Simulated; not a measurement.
# Hg3Lu3Hf2Si2Se2, PBE: a self-consistent calculation at fixed positions

Program: an electronic-structure code (development build), plane waves with its own PAW datasets. The cell is a stack of two films. It was generated, and needn't be a real material.

## Input

Lengths are in Å, energies in eV and positions fractional. Keys for the starting density, mixing and convergence are left out.

```yaml
crystal:
  lattice:
    - [3.63006, 0.001863, 0.000348]
    - [0.001863, 3.656459, -0.001704]
    - [0.001896, -0.009294, 19.801029]
  atoms:
    - { symbol: Hg, position: [0.853851, 0.457808, 0.056724] }
    - { symbol: Hg, position: [0.948122, 0.580864, 0.218331] }
    - { symbol: Hg, position: [0.925153, 0.55153, 0.416643] }
    - { symbol: Lu, position: [0.429699, 0.022247, 0.129911] }
    - { symbol: Lu, position: [0.408819, 0.012212, 0.324468] }
    - { symbol: Lu, position: [0.372801, 0.957217, 0.497618] }
    - { symbol: Hf, position: [0.676374, 0.926647, 0.882668] }
    - { symbol: Hf, position: [0.199952, 0.412503, 0.665604] }
    - { symbol: Si, position: [0.662523, 0.467372, 0.772026] }
    - { symbol: Si, position: [0.201421, 0.959643, 0.769387] }
    - { symbol: Se, position: [0.73315, 0.86937, 0.605492] }
    - { symbol: Se, position: [0.224591, 0.378894, 0.940432] }
kpoints:
  mp_grid: { grid: [5, 5, 1], shift: [0.0, 0.5, 0.5] }
magnetization:
  spin_polarized: false
scf:
  occupations: { method: fermi_dirac }
  lower_state_search: "off"
hamiltonian:
  pseudopotentials: { kind: paw }
  xc: pbe
basis:
  ecutwfc: 420
```

## Result

- Free energy: -129296.1884 eV per cell, -10774.6824 eV per atom (its zero depends on the PAW datasets)
- Energy extrapolated to zero smearing: -129296.0800 eV per cell
- Valence electrons: 227
- k-points at the start of the run: 13
- Spin: not polarised

Electrons near each atom are the smooth valence density's integral over a sphere (radii in Å: Hg 1.40, Lu 1.40, Hf 1.40, Si 1.40, Se 1.40). The spheres may overlap, only waves up to 11 Å⁻¹ are summed, and the values aren't ionic charges.

| Atom | Electrons |
|---|---|
| Hg 1 | 18.77 |
| Hg 2 | 18.69 |
| Hg 3 | 18.79 |
| Lu 4 | 22.92 |
| Lu 5 | 22.75 |
| Lu 6 | 22.99 |
| Hf 7 | 23.92 |
| Hf 8 | 24.02 |
| Si 9 | 3.54 |
| Si 10 | 3.56 |
| Se 11 | 15.27 |
| Se 12 | 15.17 |

Long-wave Fourier components of the smooth valence density, as its integral over the cell times exp(-iG·r), in electrons:

| h k l | d, Å | Re | Im |
|---|---|---|---|
| 0 0 1 | 19.801 | -4.33 | -13.9 |
| 0 0 2 | 9.900 | 12.9 | -6.78 |
| 0 0 3 | 6.600 | 0.04 | 9.38 |
| 0 0 4 | 4.950 | -40.0 | 21.0 |
| 0 0 5 | 3.960 | -38.5 | -17.8 |
| 0 1 0 | 3.656 | 16.1 | 7.86 |
| 1 0 0 | 3.630 | -13.4 | -10.6 |
| 0 1 -1 | 3.596 | -16.2 | -8.01 |
| 0 1 1 | 3.595 | -5.82 | -23.1 |
| 1 0 1 | 3.571 | -0.44 | 22.8 |
| 1 0 -1 | 3.570 | 3.72 | 16.9 |
| 0 1 -2 | 3.431 | 13.6 | -15.5 |
| 0 1 2 | 3.429 | -2.72 | 17.1 |
| 1 0 2 | 3.408 | -13.4 | -1.71 |

This state isn't known to be the ground state.
